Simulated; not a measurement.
# LiF4, r2SCAN: a self-consistent calculation at fixed positions

Program: an electronic-structure code (development build), plane waves with its own PAW datasets. The cell is a known structure type with other elements put in, at an estimated volume. It was generated, and needn't be a real material.

## Input

Lengths are in Å, energies in eV and positions fractional. Keys for the starting density, mixing and convergence are left out.

```yaml
crystal:
  lattice:
    - [-2.62396, 2.62396, 2.62396]
    - [2.62396, -2.62396, 2.62396]
    - [2.62396, 2.62396, -2.62396]
  atoms:
    - { symbol: Li, position: [0.0, 0.0, 0.0] }
    - { symbol: F, position: [0.344, 0.344, 0.344] }
    - { symbol: F, position: [0.656, 0.0, 0.0] }
    - { symbol: F, position: [0.0, 0.0, 0.656] }
    - { symbol: F, position: [0.0, 0.656, 0.0] }
kpoints:
  mp_grid: { grid: [5, 5, 5], shift: [0.0, 0.0, 0.0] }
magnetization:
  spin_polarized: false
scf:
  occupations: { method: fermi_dirac }
  lower_state_search: "off"
hamiltonian:
  pseudopotentials: { kind: paw }
  xc: r2scan
basis:
  ecutwfc: 500
```

## Result

- Free energy: -3433.1516 eV per cell, -686.6303 eV per atom (its zero depends on the PAW datasets)
- Energy extrapolated to zero smearing: -3432.9136 eV per cell
- Valence electrons: 31
- k-points at the start of the run: 10
- Spin: not polarised

Electrons near each atom are the smooth valence density's integral over a sphere (radii in Å: Li 1.40, F 0.96). The spheres may overlap, only waves up to 11 Å⁻¹ are summed, and the values aren't ionic charges.

| Atom | Electrons |
|---|---|
| Li 1 | 8.90 |
| F 2 | 6.42 |
| F 3 | 6.42 |
| F 4 | 6.42 |
| F 5 | 6.42 |

Long-wave Fourier components of the smooth valence density, as its integral over the cell times exp(-iG·r), in electrons:

| h k l | d, Å | Re | Im |
|---|---|---|---|
| 0 0 1 | 3.711 | 7.29 | 0.00 |
| 0 1 0 | 3.711 | 7.29 | 0.00 |
| 0 1 -1 | 3.711 | 7.29 | 0.00 |
| 1 0 0 | 3.711 | 7.29 | 0.00 |
| 1 0 -1 | 3.711 | 7.29 | 0.00 |
| 1 -1 0 | 3.711 | 7.29 | 0.00 |
| 1 1 -1 | 2.624 | -9.14 | 0.00 |
| 1 -1 1 | 2.624 | -9.14 | 0.00 |
| 1 -1 -1 | 2.624 | -9.14 | 0.00 |
| 0 1 1 | 2.143 | -0.44 | 10.8 |
| 0 1 -2 | 2.143 | -0.44 | 10.8 |
| 0 2 -1 | 2.143 | -0.44 | -10.8 |
| 1 0 1 | 2.143 | -0.44 | 10.8 |
| 1 0 -2 | 2.143 | -0.44 | 10.8 |

This state isn't known to be the ground state.
